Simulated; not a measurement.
# Au8C3PBa2, a composed functional: a self-consistent calculation at fixed positions

Program: an electronic-structure code (development build), plane waves with its own PAW datasets. The cell is a crystal's, with a point defect. It was generated, and needn't be a real material.

## Input

Lengths are in Å, energies in eV and positions fractional. Keys for the starting density, mixing and convergence are left out.

```yaml
crystal:
  lattice:
    - [-4.285687, 4.310669, 4.087832]
    - [4.154532, -4.292792, 3.933473]
    - [4.00191, 4.009014, -4.069316]
  atoms:
    - { symbol: Au, position: [0.977298, 0.499464, 0.796597] }
    - { symbol: Au, position: [0.474043, 0.666314, 0.484705] }
    - { symbol: Au, position: [0.670393, 0.165652, 0.193565] }
    - { symbol: Au, position: [0.189301, 0.975149, 0.496157] }
    - { symbol: Au, position: [0.528312, 0.309845, 0.501573] }
    - { symbol: Au, position: [0.026608, 0.517319, 0.188017] }
    - { symbol: Au, position: [0.809692, 0.01441, 0.512673] }
    - { symbol: Au, position: [0.30658, 0.818005, 0.81377] }
    - { symbol: C, position: [0.641295, 0.138116, 0.79003] }
    - { symbol: P, position: [0.152764, 0.327306, 0.490589] }
    - { symbol: C, position: [0.338723, 0.839315, 0.196382] }
    - { symbol: C, position: [0.867317, 0.660437, 0.516839] }
    - { symbol: Ba, position: [0.236517, 0.254889, 0.996561] }
    - { symbol: Ba, position: [0.758274, 0.764725, 0.998487] }
kpoints:
  mp_grid: { grid: [3, 3, 3], shift: [0.5, 0.5, 0.5] }
magnetization:
  spin_polarized: false
scf:
  occupations: { method: fermi_dirac }
  lower_state_search: "off"
hamiltonian:
  pseudopotentials: { kind: paw }
  xc: { exchange: { b88: 0.72, pbe: 0.28 }, correlation: vwn5 }
basis:
  ecutwfc: 420
```

## Result

- Free energy: -119774.7893 eV per cell, -8555.3421 eV per atom (its zero depends on the PAW datasets)
- Energy extrapolated to zero smearing: -119774.6872 eV per cell
- Valence electrons: 189
- k-points at the start of the run: 14
- Spin: not polarised

Electrons near each atom are the smooth valence density's integral over a sphere (radii in Å: Au 1.40, C 1.06, P 1.39, Ba 1.40). The spheres may overlap, only waves up to 11 Å⁻¹ are summed, and the values aren't ionic charges.

| Atom | Electrons |
|---|---|
| Au 1 | 18.02 |
| Au 2 | 17.95 |
| Au 3 | 17.94 |
| Au 4 | 17.91 |
| Au 5 | 17.94 |
| Au 6 | 17.94 |
| Au 7 | 17.90 |
| Au 8 | 18.00 |
| C 9 | 3.17 |
| P 10 | 4.38 |
| C 11 | 3.22 |
| C 12 | 3.18 |
| Ba 13 | 7.47 |
| Ba 14 | 7.45 |

Long-wave Fourier components of the smooth valence density, as its integral over the cell times exp(-iG·r), in electrons:

| h k l | d, Å | Re | Im |
|---|---|---|---|
| 1 -1 0 | 6.023 | -38.7 | -1.78 |
| 1 0 -1 | 5.808 | 6.13 | -5.56 |
| 1 0 0 | 5.776 | 0.08 | -1.88 |
| 0 1 -1 | 5.760 | 0.30 | 2.51 |
| 0 0 1 | 5.623 | -33.7 | 0.18 |
| 0 1 0 | 5.620 | 1.58 | 2.33 |
| 1 -1 1 | 4.152 | -24.8 | 1.41 |
| 1 -1 -1 | 4.069 | -33.5 | 1.80 |
| 1 1 -1 | 4.009 | -56.1 | -0.42 |
| 2 -1 0 | 3.462 | -31.1 | 0.36 |
| 2 -1 -1 | 3.445 | 30.3 | 3.56 |
| 1 -2 1 | 3.415 | -35.2 | 4.20 |
| 2 0 -1 | 3.378 | 10.0 | 1.92 |
| 1 -2 0 | 3.362 | 27.0 | 0.55 |

This state isn't known to be the ground state.
